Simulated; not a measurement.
# Pb4O2F2Cl2, PBEsol: a self-consistent calculation at fixed positions

Program: an electronic-structure code (development build), plane waves with its own PAW datasets. The cell is disordered. It was generated, and needn't be a real material.

## Input

Lengths are in Å, energies in eV and positions fractional. Keys for the starting density, mixing and convergence are left out.

```yaml
crystal:
  lattice:
    - [5.890206, -0.316642, -0.900441]
    - [0.383676, 6.005063, -0.70082]
    - [-0.590217, -0.719513, 6.540427]
  atoms:
    - { symbol: Pb, position: [0.932665, 0.997776, 0.070604] }
    - { symbol: Pb, position: [0.503112, 0.036832, 0.335051] }
    - { symbol: Pb, position: [0.043123, 0.889707, 0.57617] }
    - { symbol: Pb, position: [0.54963, 0.61514, 0.602342] }
    - { symbol: O, position: [0.608787, 0.659337, 0.042771] }
    - { symbol: O, position: [0.992586, 0.578235, 0.182226] }
    - { symbol: F, position: [0.17162, 0.353838, 0.366636] }
    - { symbol: F, position: [0.775144, 0.363981, 0.908409] }
    - { symbol: Cl, position: [0.323985, 0.380731, 0.062831] }
    - { symbol: Cl, position: [0.028586, 0.409771, 0.685273] }
kpoints:
  mp_grid: { grid: [3, 3, 3], shift: [0.5, 0.5, 0.5] }
magnetization:
  spin_polarized: false
scf:
  occupations: { method: gaussian, width: 0.0125 }
  lower_state_search: "off"
hamiltonian:
  pseudopotentials: { kind: paw }
  xc: pbesol
basis:
  ecutwfc: 420
```

## Result

- Free energy: -51853.2966 eV per cell, -5185.3297 eV per atom (its zero depends on the PAW datasets)
- Energy extrapolated to zero smearing: -51853.2962 eV per cell
- Valence electrons: 96
- k-points at the start of the run: 14
- Spin: not polarised

Electrons near each atom are the smooth valence density's integral over a sphere (radii in Å: Pb 1.40, O 0.95, F 0.96, Cl 1.28). The spheres may overlap, only waves up to 11 Å⁻¹ are summed, and the values aren't ionic charges.

| Atom | Electrons |
|---|---|
| Pb 1 | 11.77 |
| Pb 2 | 11.83 |
| Pb 3 | 11.85 |
| Pb 4 | 11.76 |
| O 5 | 5.24 |
| O 6 | 5.20 |
| F 7 | 6.58 |
| F 8 | 6.54 |
| Cl 9 | 5.99 |
| Cl 10 | 6.06 |

Long-wave Fourier components of the smooth valence density, as its integral over the cell times exp(-iG·r), in electrons:

| h k l | d, Å | Re | Im |
|---|---|---|---|
| 0 0 1 | 6.257 | -3.03 | -7.46 |
| 0 1 0 | 5.896 | -2.75 | 2.36 |
| 1 0 0 | 5.802 | 7.70 | 3.63 |
| 0 1 -1 | 4.883 | 1.46 | 3.63 |
| 1 0 -1 | 4.852 | 11.7 | 8.25 |
| 1 -1 0 | 4.192 | 12.5 | 4.04 |
| 1 1 0 | 4.081 | -0.12 | -1.70 |
| 1 1 -1 | 4.067 | -7.84 | -16.8 |
| 0 1 1 | 3.873 | -8.74 | -15.9 |
| 1 0 1 | 3.834 | -0.98 | 14.5 |
| 1 -1 -1 | 3.491 | -0.34 | -2.47 |
| 1 -1 1 | 3.474 | 5.29 | 6.23 |
| 0 0 2 | 3.128 | 10.4 | -13.2 |
| 0 1 -2 | 3.068 | -16.3 | 2.52 |

This state isn't known to be the ground state.
